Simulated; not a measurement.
# Gd3Ag3Ge3, PBE: a self-consistent calculation at fixed positions

Program: an electronic-structure code (development build), plane waves with its own PAW datasets. The cell is disordered. It was generated, and needn't be a real material.

## Input

Lengths are in Å, energies in eV and positions fractional. Keys for the starting density, mixing and convergence are left out.

```yaml
crystal:
  lattice:
    - [6.22392, -0.151177, 0.134235]
    - [0.097561, 6.524975, 0.585967]
    - [0.547814, 0.190772, 4.929538]
  atoms:
    - { symbol: Gd, position: [0.100404, 0.50367, 0.48136] }
    - { symbol: Gd, position: [0.175668, 0.972506, 0.646678] }
    - { symbol: Gd, position: [0.82016, 0.152972, 0.242442] }
    - { symbol: Ag, position: [0.680758, 0.72577, 0.502296] }
    - { symbol: Ag, position: [0.544143, 0.334791, 0.698354] }
    - { symbol: Ag, position: [0.42825, 0.860177, 0.117116] }
    - { symbol: Ge, position: [0.277536, 0.219737, 0.127349] }
    - { symbol: Ge, position: [0.872092, 0.612796, 0.974957] }
    - { symbol: Ge, position: [0.525944, 0.482516, 0.200731] }
kpoints:
  mp_grid: { grid: [3, 3, 4], shift: [0.5, 0.0, 0.5] }
magnetization:
  spin_polarized: false
scf:
  occupations: { method: fermi_dirac }
  lower_state_search: "off"
hamiltonian:
  pseudopotentials: { kind: paw }
  xc: pbe
basis:
  ecutwfc: 420
```

## Result

- Free energy: -63633.3131 eV per cell, -7070.3681 eV per atom (its zero depends on the PAW datasets)
- Energy extrapolated to zero smearing: -63632.0701 eV per cell
- Valence electrons: 153
- k-points at the start of the run: 18
- Spin: not polarised

Electrons near each atom are the smooth valence density's integral over a sphere (radii in Å: Gd 1.40, Ag 1.40, Ge 1.40). The spheres may overlap, only waves up to 11 Å⁻¹ are summed, and the values aren't ionic charges.

| Atom | Electrons |
|---|---|
| Gd 1 | 15.96 |
| Gd 2 | 15.92 |
| Gd 3 | 15.92 |
| Ag 4 | 18.18 |
| Ag 5 | 18.23 |
| Ag 6 | 18.23 |
| Ge 7 | 13.25 |
| Ge 8 | 13.00 |
| Ge 9 | 13.39 |

Long-wave Fourier components of the smooth valence density, as its integral over the cell times exp(-iG·r), in electrons:

| h k l | d, Å | Re | Im |
|---|---|---|---|
| 0 1 0 | 6.495 | -11.6 | 0.03 |
| 1 0 0 | 6.172 | -18.8 | 2.46 |
| 0 0 1 | 4.879 | -7.64 | -18.0 |
| 1 -1 0 | 4.530 | 12.0 | -16.5 |
| 1 1 0 | 4.420 | -6.34 | -15.3 |
| 0 1 1 | 4.172 | 4.23 | -6.86 |
| 1 0 1 | 4.101 | -5.76 | 2.50 |
| 0 1 -1 | 3.677 | 9.14 | -3.26 |
| 1 1 1 | 3.625 | -11.3 | -5.53 |
| 1 0 -1 | 3.602 | -12.4 | -9.84 |
| 1 -1 1 | 3.330 | 24.7 | -3.60 |
| 1 -1 -1 | 3.309 | -38.9 | -13.0 |
| 0 2 0 | 3.248 | -1.81 | 2.00 |
| 2 0 0 | 3.086 | 0.30 | -7.17 |

This state isn't known to be the ground state.
